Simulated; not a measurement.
# N2SbTh2, r2SCAN: a self-consistent calculation at fixed positions

Program: an electronic-structure code (development build), plane waves with its own PAW datasets. The cell matches entry 2106251 of the Crystallography Open Database, at 1.018 times its volume per atom.

## Input

Lengths are in Å, energies in eV and positions fractional. Keys for the starting density, mixing and convergence are left out.

```yaml
crystal:
  lattice:
    - [0.0, 4.072593, 0.0]
    - [4.072593, 0.0, 0.0]
    - [2.036296, 2.036296, -6.824535]
  atoms:
    - { symbol: "N", position: [0.25, 0.75, 0.5] }
    - { symbol: "N", position: [0.75, 0.25, 0.5] }
    - { symbol: Sb, position: [0.0, 0.0, 0.0] }
    - { symbol: Th, position: [0.344, 0.344, 0.312] }
    - { symbol: Th, position: [0.656, 0.656, 0.688] }
kpoints:
  mp_grid: { grid: [5, 5, 3], shift: [0.0, 0.0, 0.0] }
magnetization:
  spin_polarized: false
scf:
  occupations: { method: fermi_dirac }
  lower_state_search: "off"
hamiltonian:
  pseudopotentials: { kind: paw }
  xc: r2scan
basis:
  ecutwfc: 500
```

## Result

- Free energy: -33766.2214 eV per cell, -6753.2443 eV per atom (its zero depends on the PAW datasets)
- Energy extrapolated to zero smearing: -33766.1897 eV per cell
- Valence electrons: 49
- k-points at the start of the run: 24
- Spin: not polarised

Electrons near each atom are the smooth valence density's integral over a sphere (radii in Å: N 1.02, Sb 1.40, Th 1.40). The spheres may overlap, only waves up to 11 Å⁻¹ are summed, and the values aren't ionic charges.

| Atom | Electrons |
|---|---|
| N 1 | 4.93 |
| N 2 | 4.93 |
| Sb 3 | 13.13 |
| Th 4 | 8.58 |
| Th 5 | 8.58 |

Long-wave Fourier components of the smooth valence density, as its integral over the cell times exp(-iG·r), in electrons:

| h k l | d, Å | Re | Im |
|---|---|---|---|
| 0 0 1 | 6.824 | -3.38 | 0.00 |
| 0 1 0 | 3.903 | 4.32 | 0.00 |
| 0 1 1 | 3.903 | 4.32 | 0.00 |
| 1 0 0 | 3.903 | 4.32 | 0.00 |
| 1 0 1 | 3.903 | 4.32 | 0.00 |
| 0 0 2 | 3.412 | 10.8 | 0.00 |
| 0 1 2 | 3.034 | 16.7 | 0.00 |
| 0 1 -1 | 3.034 | 16.7 | 0.00 |
| 1 0 2 | 3.034 | 16.7 | 0.00 |
| 1 0 -1 | 3.034 | 16.7 | 0.00 |
| 1 1 1 | 2.880 | 8.75 | 0.00 |
| 1 -1 0 | 2.880 | 8.75 | 0.00 |
| 1 1 0 | 2.653 | 12.0 | 0.00 |
| 1 1 2 | 2.653 | 12.0 | 0.00 |

This state isn't known to be the ground state.
